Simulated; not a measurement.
# CsTa3O10Ca2, PBE: a self-consistent calculation at fixed positions

Program: an electronic-structure code (development build), plane waves with its own PAW datasets. The cell is strained, with displaced atoms. It was generated, and needn't be a real material.

## Input

Lengths are in Å, energies in eV and positions fractional. Keys for the starting density, mixing and convergence are left out.

```yaml
crystal:
  lattice:
    - [3.90904862, -0.00486649, 0.01529063]
    - [-0.00486649, 3.91845534, -0.02504383]
    - [0.0603327, -0.09881619, 15.42602408]
  atoms:
    - { symbol: Cs, position: [0.49285462, 0.50327593, 0.4966832] }
    - { symbol: Ta, position: [0.99084529, 0.00300282, 0.0027395] }
    - { symbol: Ta, position: [0.99450013, 0.0151186, 0.28601422] }
    - { symbol: Ta, position: [0.98610566, 0.00282091, 0.72529822] }
    - { symbol: O, position: [0.03509865, 0.5108856, 0.25752371] }
    - { symbol: O, position: [0.50573879, 0.00188593, 0.25612883] }
    - { symbol: O, position: [0.99534573, 0.49765549, 0.73891929] }
    - { symbol: O, position: [0.51133585, 0.98662021, 0.74022339] }
    - { symbol: O, position: [0.01324131, 0.98416747, 0.12665732] }
    - { symbol: O, position: [0.0169977, 0.98231406, 0.87533108] }
    - { symbol: O, position: [0.99517637, 0.9936339, 0.39177378] }
    - { symbol: O, position: [0.98987534, 0.97727777, 0.61241899] }
    - { symbol: Ca, position: [0.49103292, 0.49336366, 0.14461554] }
    - { symbol: Ca, position: [0.47098128, 0.5012683, 0.8560962] }
    - { symbol: O, position: [0.99635485, 0.49990405, 0.99635365] }
    - { symbol: O, position: [0.50878325, 0.02046496, 0.00138744] }
kpoints:
  mp_grid: { grid: [5, 5, 2], shift: [0.0, 0.0, 0.0] }
magnetization:
  spin_polarized: false
scf:
  occupations: { method: cold, width: 0.1041 }
  lower_state_search: "off"
hamiltonian:
  pseudopotentials: { kind: paw }
  xc: pbe
basis:
  ecutwfc: 420
```

## Result

- Free energy: -44795.6992 eV per cell, -2799.7312 eV per atom (its zero depends on the PAW datasets)
- Energy extrapolated to zero smearing: -44795.6992 eV per cell
- Valence electrons: 128
- k-points at the start of the run: 26
- Spin: not polarised

Electrons near each atom are the smooth valence density's integral over a sphere (radii in Å: Cs 1.40, Ta 1.40, O 0.95, Ca 1.40). The spheres may overlap, only waves up to 11 Å⁻¹ are summed, and the values aren't ionic charges.

| Atom | Electrons |
|---|---|
| Cs 1 | 6.69 |
| Ta 2 | 12.26 |
| Ta 3 | 12.55 |
| Ta 4 | 12.42 |
| O 5 | 5.78 |
| O 6 | 5.79 |
| O 7 | 5.81 |
| O 8 | 5.83 |
| O 9 | 5.74 |
| O 10 | 5.73 |
| O 11 | 5.94 |
| O 12 | 5.78 |
| Ca 13 | 8.33 |
| Ca 14 | 8.34 |
| O 15 | 5.82 |
| O 16 | 5.84 |

Long-wave Fourier components of the smooth valence density, as its integral over the cell times exp(-iG·r), in electrons:

| h k l | d, Å | Re | Im |
|---|---|---|---|
| 0 0 1 | 15.425 | 21.0 | -0.07 |
| 0 0 2 | 7.712 | -16.0 | 0.93 |
| 0 0 3 | 5.142 | 12.3 | -1.54 |
| 0 1 0 | 3.918 | 27.3 | 0.81 |
| 1 0 0 | 3.909 | 27.4 | -0.85 |
| 0 0 4 | 3.856 | 22.8 | 0.21 |
| 0 1 -1 | 3.809 | 1.96 | -0.81 |
| 1 0 1 | 3.796 | -0.73 | -0.62 |
| 0 1 1 | 3.786 | -0.70 | -0.88 |
| 1 0 -1 | 3.782 | 1.77 | -1.64 |
| 0 1 -2 | 3.511 | -5.96 | -0.52 |
| 1 0 2 | 3.498 | -4.06 | 1.51 |
| 1 0 -2 | 3.476 | -6.65 | -0.25 |
| 0 1 2 | 3.475 | -5.08 | -0.18 |

This state isn't known to be the ground state.
